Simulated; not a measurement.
# Au2Ag2Te8Pt, a composed functional: a self-consistent calculation at fixed positions

Program: an electronic-structure code (development build), plane waves with its own PAW datasets. The cell is a crystal's, with a point defect. It was generated, and needn't be a real material.

## Input

Lengths are in Å, energies in eV and positions fractional. Keys for the starting density, mixing and convergence are left out.

```yaml
crystal:
  lattice:
    - [-2.957418, 0.07869, 8.564543]
    - [-0.097097, 4.590594, 0.006531]
    - [-8.847312, 0.19376, -0.091372]
  atoms:
    - { symbol: Au, position: [0.987329, 0.973761, 0.021965] }
    - { symbol: Au, position: [0.486859, 0.949301, 0.484532] }
    - { symbol: Ag, position: [0.219661, 0.410695, 0.272529] }
    - { symbol: Ag, position: [0.776384, 0.564347, 0.723243] }
    - { symbol: Te, position: [0.980111, 0.001645, 0.709746] }
    - { symbol: Te, position: [0.491725, 0.022302, 0.789663] }
    - { symbol: Te, position: [0.992461, 0.952792, 0.301467] }
    - { symbol: Te, position: [0.455505, 0.009052, 0.162858] }
    - { symbol: Te, position: [0.227328, 0.341072, 0.946006] }
    - { symbol: Te, position: [0.271035, 0.4108, 0.549832] }
    - { symbol: Te, position: [0.74707, 0.580073, 0.025025] }
    - { symbol: Te, position: [0.735805, 0.638359, 0.467257] }
    - { symbol: Pt, position: [0.990113, 0.543532, 0.818623] }
kpoints:
  mp_grid: { grid: [2, 4, 2], shift: [0.0, 0.5, 0.5] }
magnetization:
  spin_polarized: false
scf:
  occupations: { method: gaussian, width: 0.0539 }
  lower_state_search: "off"
hamiltonian:
  pseudopotentials: { kind: paw }
  xc: { exchange: slater, correlation: pbe }
basis:
  ecutwfc: 420
```

## Result

- Free energy: -106648.8874 eV per cell, -8203.7606 eV per atom (its zero depends on the PAW datasets)
- Energy extrapolated to zero smearing: -106648.8841 eV per cell
- Valence electrons: 222
- k-points at the start of the run: 8
- Spin: not polarised

Electrons near each atom are the smooth valence density's integral over a sphere (radii in Å: Au 1.40, Ag 1.40, Te 1.40, Pt 1.40). The spheres may overlap, only waves up to 11 Å⁻¹ are summed, and the values aren't ionic charges.

| Atom | Electrons |
|---|---|
| Au 1 | 18.00 |
| Au 2 | 17.80 |
| Ag 3 | 18.04 |
| Ag 4 | 18.53 |
| Te 5 | 14.36 |
| Te 6 | 13.96 |
| Te 7 | 14.12 |
| Te 8 | 13.93 |
| Te 9 | 14.04 |
| Te 10 | 14.01 |
| Te 11 | 14.19 |
| Te 12 | 14.21 |
| Pt 13 | 17.63 |

Long-wave Fourier components of the smooth valence density, as its integral over the cell times exp(-iG·r), in electrons:

| h k l | d, Å | Re | Im |
|---|---|---|---|
| 1 0 0 | 8.595 | 22.1 | -1.02 |
| 0 0 1 | 8.388 | 4.30 | 17.0 |
| 1 0 1 | 7.259 | 1.60 | 12.3 |
| 1 0 -1 | 5.232 | 47.2 | -11.0 |
| 0 1 0 | 4.587 | 0.69 | 8.48 |
| 2 0 1 | 4.436 | 2.12 | 7.29 |
| 1 0 2 | 4.350 | -13.6 | 14.6 |
| 2 0 0 | 4.297 | 12.9 | 14.6 |
| 0 0 2 | 4.194 | -4.18 | 6.55 |
| 0 1 1 | 4.094 | -1.93 | -24.9 |
| 1 1 0 | 4.053 | -59.7 | -0.40 |
| 1 -1 0 | 4.041 | 28.0 | -10.4 |
| 0 1 -1 | 3.959 | 6.44 | 7.36 |
| 1 1 1 | 3.945 | 18.1 | -12.8 |

This state isn't known to be the ground state.
